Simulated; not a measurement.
# Sb2Tl2O8Se, r2SCAN: a self-consistent calculation at fixed positions

Program: an electronic-structure code (development build), plane waves with its own PAW datasets. The cell is a crystal's, with a point defect. It was generated, and needn't be a real material.

## Input

Lengths are in Å, energies in eV and positions fractional. Keys for the starting density, mixing and convergence are left out.

```yaml
crystal:
  lattice:
    - [-0.006785, 5.175159, -0.011405]
    - [5.803558, -0.007582, 0.008779]
    - [-1.701704, 2.603349, -6.19057]
  atoms:
    - { symbol: Sb, position: [0.763592, 0.783177, 0.521505] }
    - { symbol: Sb, position: [0.222405, 0.246621, 0.504749] }
    - { symbol: Tl, position: [0.003322, 0.995558, 0.988593] }
    - { symbol: Tl, position: [0.485211, 0.480199, 0.010252] }
    - { symbol: O, position: [0.993678, 0.966926, 0.685843] }
    - { symbol: O, position: [0.193507, 0.542616, 0.290132] }
    - { symbol: O, position: [0.007108, 0.023156, 0.315728] }
    - { symbol: O, position: [0.81052, 0.479121, 0.69486] }
    - { symbol: O, position: [0.356019, 0.161135, 0.888015] }
    - { symbol: O, position: [0.73708, 0.30253, 0.121439] }
    - { symbol: O, position: [0.639436, 0.814463, 0.109645] }
    - { symbol: O, position: [0.314363, 0.670362, 0.850814] }
    - { symbol: Se, position: [0.886624, 0.544428, 0.12279] }
kpoints:
  mp_grid: { grid: [4, 3, 3], shift: [0.5, 0.0, 0.0] }
magnetization:
  spin_polarized: false
scf:
  occupations: { method: fermi_dirac }
  lower_state_search: "off"
hamiltonian:
  pseudopotentials: { kind: paw }
  xc: r2scan
basis:
  ecutwfc: 500
```

## Result

- Free energy: -45923.3706 eV per cell, -3532.5670 eV per atom (its zero depends on the PAW datasets)
- Energy extrapolated to zero smearing: -45923.3198 eV per cell
- Valence electrons: 120
- k-points at the start of the run: 18
- Spin: not polarised

Electrons near each atom are the smooth valence density's integral over a sphere (radii in Å: Sb 1.40, Tl 1.40, O 0.95, Se 1.40). The spheres may overlap, only waves up to 11 Å⁻¹ are summed, and the values aren't ionic charges.

| Atom | Electrons |
|---|---|
| Sb 1 | 12.86 |
| Sb 2 | 12.69 |
| Tl 3 | 11.70 |
| Tl 4 | 12.01 |
| O 5 | 5.69 |
| O 6 | 5.72 |
| O 7 | 5.62 |
| O 8 | 5.57 |
| O 9 | 5.66 |
| O 10 | 6.00 |
| O 11 | 5.63 |
| O 12 | 5.55 |
| Se 13 | 16.14 |

Long-wave Fourier components of the smooth valence density, as its integral over the cell times exp(-iG·r), in electrons:

| h k l | d, Å | Re | Im |
|---|---|---|---|
| 0 0 1 | 6.182 | 14.7 | -6.98 |
| 0 1 0 | 5.594 | -9.62 | 3.77 |
| 0 1 -1 | 4.838 | -12.1 | -8.72 |
| 1 0 1 | 4.781 | -0.23 | -1.43 |
| 1 0 0 | 4.766 | 18.3 | 7.71 |
| 1 -1 1 | 3.837 | -9.10 | -2.32 |
| 1 1 0 | 3.825 | -5.99 | -3.35 |
| 0 1 1 | 3.688 | -9.97 | 10.2 |
| 1 1 1 | 3.461 | 23.3 | 2.05 |
| 1 -1 0 | 3.459 | 29.3 | -6.72 |
| 1 0 2 | 3.231 | 22.9 | -7.06 |
| 1 0 -1 | 3.217 | -13.5 | 10.5 |
| 1 -1 2 | 3.092 | 19.5 | 4.89 |
| 0 0 2 | 3.091 | 18.5 | -14.3 |

This state isn't known to be the ground state.
